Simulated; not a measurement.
# Cl2N2ZrTi, HSE06: a self-consistent calculation at fixed positions

Program: an electronic-structure code (development build), plane waves with its own PAW datasets. The cell is a crystal's, with a point defect. It was generated, and needn't be a real material.

## Input

Lengths are in Å, energies in eV and positions fractional. Keys for the starting density, mixing and convergence are left out.

```yaml
crystal:
  lattice:
    - [3.99301, 0.030807, 0.015477]
    - [0.025493, 3.192872, -0.054755]
    - [0.030676, -0.131139, 7.988141]
  atoms:
    - { symbol: Cl, position: [0.999095, 0.005859, 0.328831], spin: 0.0 }
    - { symbol: Cl, position: [0.499739, 0.49602, 0.670071], spin: 0.0 }
    - { symbol: "N", position: [0.99823, 0.990439, 0.948089], spin: 0.0 }
    - { symbol: "N", position: [0.502051, 0.509189, 0.053937], spin: 0.0 }
    - { symbol: Zr, position: [0.99443, 0.497317, 0.101753], spin: 0.0 }
    - { symbol: Ti, position: [0.497516, 0.994097, 0.899154], spin: 1.0 }
kpoints:
  mp_grid: { grid: [3, 3, 1], shift: [0, 0, 0] }
magnetization:
  spin_polarized: true
scf:
  occupations: { method: fermi_dirac }
hamiltonian:
  pseudopotentials: { kind: paw }
  xc: hse06
basis:
  ecutwfc: 420
```

## Result

The hybrid ran on the mesh above. Its free energy and density were then corrected to a 5×6×3 mesh, by adding the change that a PBE run showed between the two meshes.

- Free energy: -9622.7845 eV per cell, -1603.7974 eV per atom (its zero depends on the PAW datasets)
- Valence electrons: 48
- k-points at the start of the run: 5
- Spin: collinear, with every site's spin moment under 0.01 μB

Electrons near each atom are the smooth valence density's integral over a sphere (radii in Å: Cl 1.28, N 1.02, Zr 1.40, Ti 1.40). The spheres may overlap, only waves up to 11 Å⁻¹ are summed, and the values aren't ionic charges.

| Atom | Electrons |
|---|---|
| Cl 1 | 6.39 |
| Cl 2 | 6.28 |
| N 3 | 5.17 |
| N 4 | 5.16 |
| Zr 5 | 10.92 |
| Ti 6 | 11.49 |

Long-wave Fourier components of the smooth valence density, as its integral over the cell times exp(-iG·r), in electrons:

| h k l | d, Å | Re | Im |
|---|---|---|---|
| 0 0 1 | 7.984 | 20.2 | 0.08 |
| 1 0 0 | 3.993 | -0.85 | 0.25 |
| 0 0 2 | 3.992 | 6.21 | 0.72 |
| 1 0 1 | 3.583 | -0.56 | -13.8 |
| 1 0 -1 | 3.559 | -1.07 | 14.0 |
| 0 1 0 | 3.191 | 1.16 | 0.38 |
| 0 1 -1 | 2.998 | 1.29 | -3.10 |
| 0 1 1 | 2.929 | 0.81 | 4.31 |
| 1 0 2 | 2.835 | -0.20 | -2.25 |
| 1 0 -2 | 2.812 | -0.74 | 2.43 |
| 0 0 3 | 2.662 | 5.52 | 1.32 |
| 0 1 -2 | 2.535 | 0.74 | -18.1 |
| 1 1 0 | 2.512 | 0.35 | -0.59 |
| 1 -1 0 | 2.474 | 0.25 | 0.09 |

This state isn't known to be the ground state. A hybrid can settle in a wrong state on a partly filled d or f shell, so these values are doubtful.
